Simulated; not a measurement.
# Co2As, r2SCAN: a self-consistent calculation at fixed positions

Program: an electronic-structure code (development build), plane waves with its own PAW datasets. The cell is a known structure type with other elements put in, at an estimated volume. It was generated, and needn't be a real material.

## Input

Lengths are in Å, energies in eV and positions fractional. Keys for the starting density, mixing and convergence are left out.

```yaml
crystal:
  lattice:
    - [0.0, 2.710252, 2.710252]
    - [2.710252, 0.0, 2.710252]
    - [2.710252, 2.710252, 0.0]
  atoms:
    - { symbol: Co, position: [0.25, 0.25, 0.25] }
    - { symbol: Co, position: [0.75, 0.75, 0.75] }
    - { symbol: As, position: [0.0, 0.0, 0.0] }
kpoints:
  mp_grid: { grid: [6, 6, 6], shift: [0.0, 0.0, 0.0] }
magnetization:
  spin_polarized: false
scf:
  occupations: { method: fermi_dirac, width: 0.0266 }
  lower_state_search: "off"
hamiltonian:
  pseudopotentials: { kind: paw }
  xc: r2scan
basis:
  ecutwfc: 500
```

## Result

- Free energy: -15127.5768 eV per cell, -5042.5256 eV per atom (its zero depends on the PAW datasets)
- Energy extrapolated to zero smearing: -15127.5738 eV per cell
- Valence electrons: 49
- k-points at the start of the run: 16
- Spin: not polarised

Electrons near each atom are the smooth valence density's integral over a sphere (radii in Å: Co 1.39, As 1.40). The spheres may overlap, only waves up to 11 Å⁻¹ are summed, and the values aren't ionic charges.

| Atom | Electrons |
|---|---|
| Co 1 | 17.04 |
| Co 2 | 17.04 |
| As 3 | 14.75 |

Long-wave Fourier components of the smooth valence density, as the integral over the cell of the density times exp(-iG·r), in electrons:

| h k l | d, Å | Re | Im |
|---|---|---|---|
| 0 0 1 | 3.130 | 10.3 | 0.00 |
| 0 1 0 | 3.130 | 10.3 | 0.00 |
| 1 0 0 | 3.130 | 10.3 | 0.00 |
| 1 1 1 | 3.130 | 10.3 | 0.00 |
| 0 1 1 | 2.710 | -14.5 | 0.00 |
| 1 0 1 | 2.710 | -14.5 | 0.00 |
| 1 1 0 | 2.710 | -14.5 | 0.00 |
| 0 1 -1 | 1.916 | 25.3 | 0.00 |
| 1 0 -1 | 1.916 | 25.3 | 0.00 |
| 1 1 2 | 1.916 | 25.3 | 0.00 |
| 1 2 1 | 1.916 | 25.3 | 0.00 |
| 1 -1 0 | 1.916 | 25.3 | 0.00 |
| 2 1 1 | 1.916 | 25.3 | 0.00 |
| 0 1 2 | 1.634 | 5.61 | 0.00 |

This state isn't known to be the ground state. Spin polarisation was switched off, and a magnetic state may lie much lower.
